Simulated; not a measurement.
# CdKF6Cs2, PBE: a self-consistent calculation at fixed positions

Program: an electronic-structure code (development build), plane waves with its own PAW datasets. The cell is a known structure type with other elements put in, at an estimated volume. It was generated, and needn't be a real material.

## Input

Lengths are in Å, energies in eV and positions fractional. Keys for the starting density, mixing and convergence are left out.

```yaml
crystal:
  lattice:
    - [0.0, 4.694717, 4.694717]
    - [4.694717, 0.0, 4.694717]
    - [4.694717, 4.694717, 0.0]
  atoms:
    - { symbol: Cd, position: [0.0, 0.0, 0.0] }
    - { symbol: K, position: [0.5, 0.5, 0.5] }
    - { symbol: F, position: [0.765, 0.235, 0.235] }
    - { symbol: F, position: [0.235, 0.765, 0.235] }
    - { symbol: F, position: [0.235, 0.765, 0.765] }
    - { symbol: F, position: [0.765, 0.235, 0.765] }
    - { symbol: F, position: [0.235, 0.235, 0.765] }
    - { symbol: F, position: [0.765, 0.765, 0.235] }
    - { symbol: Cs, position: [0.25, 0.25, 0.25] }
    - { symbol: Cs, position: [0.75, 0.75, 0.75] }
kpoints:
  mp_grid: { grid: [4, 4, 4], shift: [0.0, 0.0, 0.0] }
magnetization:
  spin_polarized: false
scf:
  occupations: { method: gaussian, width: 0.013 }
  lower_state_search: "off"
hamiltonian:
  pseudopotentials: { kind: paw }
  xc: pbe
basis:
  ecutwfc: 420
```

## Result

- Free energy: -25990.5897 eV per cell, -2599.0590 eV per atom (its zero depends on the PAW datasets)
- Energy extrapolated to zero smearing: -25990.5882 eV per cell
- Valence electrons: 89
- k-points at the start of the run: 8
- Spin: not polarised

Electrons near each atom are the smooth valence density's integral over a sphere (radii in Å: Cd 1.40, K 1.40, F 0.96, Cs 1.40). The spheres may overlap, only waves up to 11 Å⁻¹ are summed, and the values aren't ionic charges.

| Atom | Electrons |
|---|---|
| Cd 1 | 18.64 |
| K 2 | 7.93 |
| F 3 | 6.63 |
| F 4 | 6.63 |
| F 5 | 6.63 |
| F 6 | 6.63 |
| F 7 | 6.63 |
| F 8 | 6.63 |
| Cs 9 | 6.68 |
| Cs 10 | 6.68 |

Long-wave Fourier components of the smooth valence density, as its integral over the cell times exp(-iG·r), in electrons:

| h k l | d, Å | Re | Im |
|---|---|---|---|
| 0 0 1 | 5.421 | 13.7 | 0.00 |
| 0 1 0 | 5.421 | 13.7 | 0.00 |
| 1 0 0 | 5.421 | 13.7 | 0.00 |
| 1 1 1 | 5.421 | 13.7 | 0.00 |
| 0 1 1 | 4.695 | 25.4 | 0.00 |
| 1 0 1 | 4.695 | 25.4 | 0.00 |
| 1 1 0 | 4.695 | 25.4 | 0.00 |
| 1 2 1 | 3.320 | 15.7 | 0.00 |
| 2 1 1 | 3.320 | 15.7 | 0.00 |
| 0 1 -1 | 3.320 | 15.7 | 0.00 |
| 1 0 -1 | 3.320 | 15.7 | 0.00 |
| 1 1 2 | 3.320 | 15.7 | 0.00 |
| 1 -1 0 | 3.320 | 15.7 | 0.00 |
| 0 1 2 | 2.831 | 7.09 | 0.00 |

This state isn't known to be the ground state.
